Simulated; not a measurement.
# Cd4P6Cl2, a composed functional: a self-consistent calculation at fixed positions

Program: an electronic-structure code (development build), plane waves with its own PAW datasets. The cell is a slab in vacuum. It was generated, and needn't be a real material.

## Input

Lengths are in Å, energies in eV and positions fractional. Keys for the starting density, mixing and convergence are left out.

```yaml
crystal:
  lattice:
    - [6.040726, 0.0, 0.0]
    - [-0.693931, -5.70163, 0.0]
    - [0.0, 0.0, 23.18324624]
  atoms:
    - { symbol: Cd, position: [0.896484, 0.196211, 0.39951923] }
    - { symbol: Cd, position: [0.310938, 0.957131, 0.55645874] }
    - { symbol: Cd, position: [0.409199, 0.665473, 0.36664408] }
    - { symbol: Cd, position: [0.781557, 0.463142, 0.54361691] }
    - { symbol: P, position: [0.265907, 0.279351, 0.61310267] }
    - { symbol: P, position: [0.249018, 0.134367, 0.45397794] }
    - { symbol: P, position: [0.472998, 0.078597, 0.38208123] }
    - { symbol: P, position: [0.17915, 0.517198, 0.54168964] }
    - { symbol: P, position: [0.400164, 0.476294, 0.47792863] }
    - { symbol: P, position: [0.600752, 0.440764, 0.63335592] }
    - { symbol: Cl, position: [0.952596, 0.655935, 0.39728853] }
    - { symbol: Cl, position: [0.745335, 0.044061, 0.5581421] }
kpoints:
  mp_grid: { grid: [3, 3, 1], shift: [0.5, 0.0, 0.0] }
magnetization:
  spin_polarized: false
scf:
  occupations: { method: fermi_dirac }
  lower_state_search: "off"
hamiltonian:
  pseudopotentials: { kind: paw }
  xc: { exchange: r2scan, correlation: pbesol }
efield:
  axis: 3
  dipole_correction: true
basis:
  ecutwfc: 500
```

## Result

- Free energy: -39850.9078 eV per cell, -3320.9090 eV per atom (its zero depends on the PAW datasets)
- Energy extrapolated to zero smearing: -39850.8673 eV per cell
- Valence electrons: 124
- k-points at the start of the run: 5
- Spin: not polarised

Electrons near each atom are the smooth valence density's integral over a sphere (radii in Å: Cd 1.40, P 1.39, Cl 1.28). The spheres may overlap, only waves up to 11 Å⁻¹ are summed, and the values aren't ionic charges.

| Atom | Electrons |
|---|---|
| Cd 1 | 18.65 |
| Cd 2 | 18.86 |
| Cd 3 | 18.63 |
| Cd 4 | 18.97 |
| P 5 | 4.76 |
| P 6 | 4.84 |
| P 7 | 4.61 |
| P 8 | 5.06 |
| P 9 | 4.98 |
| P 10 | 4.42 |
| Cl 11 | 6.22 |
| Cl 12 | 6.29 |

Long-wave Fourier components of the smooth valence density, as its integral over the cell times exp(-iG·r), in electrons:

| h k l | d, Å | Re | Im |
|---|---|---|---|
| 0 0 1 | 23.183 | -104 | -13.1 |
| 0 0 2 | 11.592 | 55.0 | 13.9 |
| 0 0 3 | 7.728 | -2.76 | 1.61 |
| 1 0 0 | 5.997 | -7.26 | -2.00 |
| 1 0 1 | 5.805 | 2.68 | -0.52 |
| 1 0 -1 | 5.805 | 4.73 | 1.65 |
| 0 0 4 | 5.796 | -29.6 | -26.7 |
| 0 1 0 | 5.702 | -6.63 | -7.39 |
| 0 1 1 | 5.537 | 10.1 | 9.96 |
| 0 1 -1 | 5.537 | -1.24 | 6.21 |
| 1 0 2 | 5.326 | 3.58 | 6.81 |
| 1 0 -2 | 5.326 | 3.53 | -1.99 |
| 0 1 2 | 5.116 | -5.08 | -11.6 |
| 0 1 -2 | 5.116 | 5.24 | -6.18 |

This state isn't known to be the ground state.
